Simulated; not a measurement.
# F6K2Ir, a composed functional: a self-consistent calculation at fixed positions

Program: an electronic-structure code (development build), plane waves with its own PAW datasets. The cell is strained, with displaced atoms. It was generated, and needn't be a real material.

## Input

Lengths are in Å, energies in eV and positions fractional. Keys for the starting density, mixing and convergence are left out.

```yaml
crystal:
  lattice:
    - [5.686713, 0.008472, 0.108379]
    - [-2.83602, 4.913126, -0.073443]
    - [0.087069, -0.017861, 4.380461]
  atoms:
    - { symbol: F, position: [0.196033, 0.862262, 0.249804] }
    - { symbol: F, position: [0.144824, 0.33364, 0.209709] }
    - { symbol: F, position: [0.676607, 0.850285, 0.226802] }
    - { symbol: F, position: [0.835509, 0.18487, 0.774054] }
    - { symbol: F, position: [0.315778, 0.160616, 0.731716] }
    - { symbol: F, position: [0.772402, 0.627494, 0.758642] }
    - { symbol: K, position: [0.349924, 0.65141, 0.691927] }
    - { symbol: K, position: [0.680873, 0.357307, 0.333701] }
    - { symbol: Ir, position: [0.005338, 0.003803, 0.034338] }
kpoints:
  mp_grid: { grid: [2, 2, 3], shift: [0, 0, 0] }
magnetization:
  spin_polarized: false
scf:
  occupations: { method: fermi_dirac }
hamiltonian:
  pseudopotentials: { kind: paw }
  xc:
    exchange: pbe
    correlation: pbe
    exx: { coeff: 0.331, omega: 0.199 }
basis:
  ecutwfc: 420
```

## Result

The hybrid ran on the mesh above. Its free energy and density were then corrected to a 4×4×4 mesh, by adding the change that a PBE run showed between the two meshes.

- Free energy: -19864.7224 eV per cell, -2207.1914 eV per atom (its zero depends on the PAW datasets)
- Valence electrons: 77
- k-points at the start of the run: 8
- Spin: not polarised

Electrons near each atom are the smooth valence density's integral over a sphere (radii in Å: F 0.96, K 1.40, Ir 1.40). The spheres may overlap, only waves up to 11 Å⁻¹ are summed, and the values aren't ionic charges.

| Atom | Electrons |
|---|---|
| F 1 | 6.77 |
| F 2 | 6.86 |
| F 3 | 6.84 |
| F 4 | 6.73 |
| F 5 | 6.75 |
| F 6 | 6.74 |
| K 7 | 7.87 |
| K 8 | 7.91 |
| Ir 9 | 16.63 |

Long-wave Fourier components of the smooth valence density, as the integral over the cell of the density times exp(-iG·r), in electrons:

| h k l | d, Å | Re | Im |
|---|---|---|---|
| 1 0 0 | 4.928 | 11.2 | 0.96 |
| 0 1 0 | 4.917 | 11.2 | -2.33 |
| 1 -1 0 | 4.914 | 13.9 | 1.07 |
| 0 0 1 | 4.378 | 9.70 | -1.87 |
| 1 -1 1 | 3.332 | 13.0 | 3.45 |
| 1 0 1 | 3.322 | 12.1 | -4.63 |
| 0 1 -1 | 3.283 | 10.4 | 4.96 |
| 0 1 1 | 3.257 | 14.6 | -5.50 |
| 1 0 -1 | 3.226 | 15.4 | 4.59 |
| 1 -1 -1 | 3.209 | 11.2 | 3.63 |
| 1 1 0 | 2.844 | 8.83 | -8.11 |
| 2 -1 0 | 2.842 | 7.25 | 1.81 |
| 1 -2 0 | 2.836 | 7.87 | -1.56 |
| 2 0 0 | 2.464 | -14.2 | -2.20 |

This state isn't known to be the ground state.
